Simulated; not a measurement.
# Pt2H8, PBE: a self-consistent calculation at fixed positions

Program: an electronic-structure code (development build), plane waves with its own PAW datasets. The cell is a known structure type with other elements put in, at an estimated volume. It was generated, and needn't be a real material.

## Input

Lengths are in Å, energies in eV and positions fractional. Keys for the starting density, mixing and convergence are left out.

```yaml
crystal:
  lattice:
    - [0.0, 4.092231, 2.517753]
    - [0.0, -4.092231, 2.517753]
    - [4.22711, 0.0, -2.517753]
  atoms:
    - { symbol: Pt, position: [0.0, 0.0, 0.0] }
    - { symbol: Pt, position: [0.75, 0.25, 0.5] }
    - { symbol: H, position: [0.2787, 0.0055, 0.3182] }
    - { symbol: H, position: [0.6873, 0.9605, 0.6818] }
    - { symbol: H, position: [0.7105, 0.9373, 0.1818] }
    - { symbol: H, position: [0.7555, 0.5287, 0.8182] }
    - { symbol: H, position: [0.7701, 0.4919, 0.326] }
    - { symbol: H, position: [0.1659, 0.4441, 0.674] }
    - { symbol: H, position: [0.1941, 0.4159, 0.174] }
    - { symbol: H, position: [0.2419, 0.0201, 0.826] }
kpoints:
  mp_grid: { grid: [5, 5, 4], shift: [0.0, 0.0, 0.0] }
magnetization:
  spin_polarized: false
scf:
  occupations: { method: fermi_dirac }
  lower_state_search: "off"
hamiltonian:
  pseudopotentials: { kind: paw }
  xc: pbe
basis:
  ecutwfc: 420
```

## Result

- Free energy: -25171.9423 eV per cell, -2517.1942 eV per atom (its zero depends on the PAW datasets)
- Energy extrapolated to zero smearing: -25171.9423 eV per cell
- Valence electrons: 44
- k-points at the start of the run: 33
- Spin: not polarised

Electrons near each atom are the smooth valence density's integral over a sphere (radii in Å: Pt 1.40, H 0.66). The spheres may overlap, only waves up to 11 Å⁻¹ are summed, and the values aren't ionic charges.

| Atom | Electrons |
|---|---|
| Pt 1 | 17.28 |
| Pt 2 | 17.28 |
| H 3 | 0.69 |
| H 4 | 0.69 |
| H 5 | 0.69 |
| H 6 | 0.69 |
| H 7 | 0.67 |
| H 8 | 0.67 |
| H 9 | 0.67 |
| H 10 | 0.67 |

Long-wave Fourier components of the smooth valence density, as its integral over the cell times exp(-iG·r), in electrons:

| h k l | d, Å | Re | Im |
|---|---|---|---|
| 0 1 0 | 3.825 | 13.0 | -13.2 |
| 0 1 -1 | 3.825 | 13.2 | 13.0 |
| 1 0 0 | 3.825 | 13.2 | 13.0 |
| 1 0 -1 | 3.825 | 13.0 | -13.2 |
| 1 -1 1 | 2.940 | 21.4 | 0.00 |
| 1 -1 -1 | 2.940 | 21.4 | 0.00 |
| 0 1 1 | 2.355 | 8.16 | 8.06 |
| 0 1 -2 | 2.355 | 8.06 | -8.16 |
| 1 0 1 | 2.355 | 8.06 | -8.16 |
| 1 0 -2 | 2.355 | 8.16 | 8.06 |
| 1 -2 0 | 2.308 | 7.92 | -7.81 |
| 1 -2 1 | 2.308 | 7.81 | 7.92 |
| 2 -1 0 | 2.308 | 7.81 | -7.92 |
| 2 -1 -1 | 2.308 | 7.92 | 7.81 |

This state isn't known to be the ground state.
